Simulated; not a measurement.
# Fe6Ge6Mg, r2SCAN: a self-consistent calculation at fixed positions

Program: an electronic-structure code (development build), plane waves with its own PAW datasets. The cell is a slab in vacuum. It was generated, and needn't be a real material.

## Input

Lengths are in Å, energies in eV and positions fractional. Keys for the starting density, mixing and convergence are left out.

```yaml
crystal:
  lattice:
    - [5.106834, 0.0, 0.0]
    - [2.620577, -4.519258, 0.0]
    - [0.0, 0.0, 18.358671]
  atoms:
    - { symbol: Fe, position: [0.524205, 0.484975, 0.286472] }
    - { symbol: Fe, position: [0.027977, 0.484291, 0.284809] }
    - { symbol: Fe, position: [0.51763, 0.988885, 0.289656] }
    - { symbol: Fe, position: [0.494971, 0.005578, 0.074591] }
    - { symbol: Fe, position: [0.003136, 0.497672, 0.070457] }
    - { symbol: Fe, position: [0.511701, 0.494972, 0.072922] }
    - { symbol: Ge, position: [0.356985, 0.319691, 0.178661] }
    - { symbol: Ge, position: [0.676484, 0.645575, 0.18173] }
    - { symbol: Mg, position: [0.02361, 0.98792, 0.179873] }
    - { symbol: Ge, position: [0.03118, 0.992952, 0.330204] }
    - { symbol: Ge, position: [0.993979, 0.006125, 0.032714] }
    - { symbol: Ge, position: [0.372347, 0.322616, 0.392742] }
    - { symbol: Ge, position: [0.70198, 0.661413, 0.396728] }
kpoints:
  mp_grid: { grid: [4, 4, 1], shift: [0.5, 0.5, 0.0] }
magnetization:
  spin_polarized: false
scf:
  occupations: { method: fermi_dirac }
  lower_state_search: "off"
hamiltonian:
  pseudopotentials: { kind: paw }
  xc: r2scan
basis:
  ecutwfc: 500
```

## Result

- Free energy: -54650.2127 eV per cell, -4203.8625 eV per atom (its zero depends on the PAW datasets)
- Energy extrapolated to zero smearing: -54649.8212 eV per cell
- Valence electrons: 190
- k-points at the start of the run: 8
- Spin: not polarised

Electrons near each atom are the smooth valence density's integral over a sphere (radii in Å: Fe 1.40, Ge 1.40, Mg 1.40). The spheres may overlap, only waves up to 11 Å⁻¹ are summed, and the values aren't ionic charges.

| Atom | Electrons |
|---|---|
| Fe 1 | 16.03 |
| Fe 2 | 15.99 |
| Fe 3 | 16.00 |
| Fe 4 | 15.70 |
| Fe 5 | 15.64 |
| Fe 6 | 15.70 |
| Ge 7 | 13.28 |
| Ge 8 | 13.26 |
| Mg 9 | 8.90 |
| Ge 10 | 12.85 |
| Ge 11 | 12.81 |
| Ge 12 | 12.87 |
| Ge 13 | 12.78 |

Long-wave Fourier components of the smooth valence density, as the integral over the cell of the density times exp(-iG·r), in electrons:

| h k l | d, Å | Re | Im |
|---|---|---|---|
| 0 0 1 | 18.359 | 32.7 | -133 |
| 0 0 2 | 9.179 | -24.4 | -11.9 |
| 0 0 3 | 6.120 | 36.8 | -30.2 |
| 0 0 4 | 4.590 | -9.16 | -49.7 |
| 0 1 0 | 4.519 | -19.1 | -3.99 |
| 1 1 0 | 4.474 | -17.7 | 0.10 |
| 1 0 0 | 4.418 | -20.0 | 2.47 |
| 0 1 1 | 4.388 | 0.42 | 15.2 |
| 0 1 -1 | 4.388 | 6.14 | -18.2 |
| 1 1 1 | 4.347 | 4.83 | 14.1 |
| 1 1 -1 | 4.347 | 5.02 | -16.9 |
| 1 0 1 | 4.295 | 5.42 | 16.9 |
| 1 0 -1 | 4.295 | 3.38 | -18.8 |
| 0 1 2 | 4.054 | 6.65 | 2.85 |

This state isn't known to be the ground state. Spin polarisation was switched off, and a magnetic state may lie much lower.
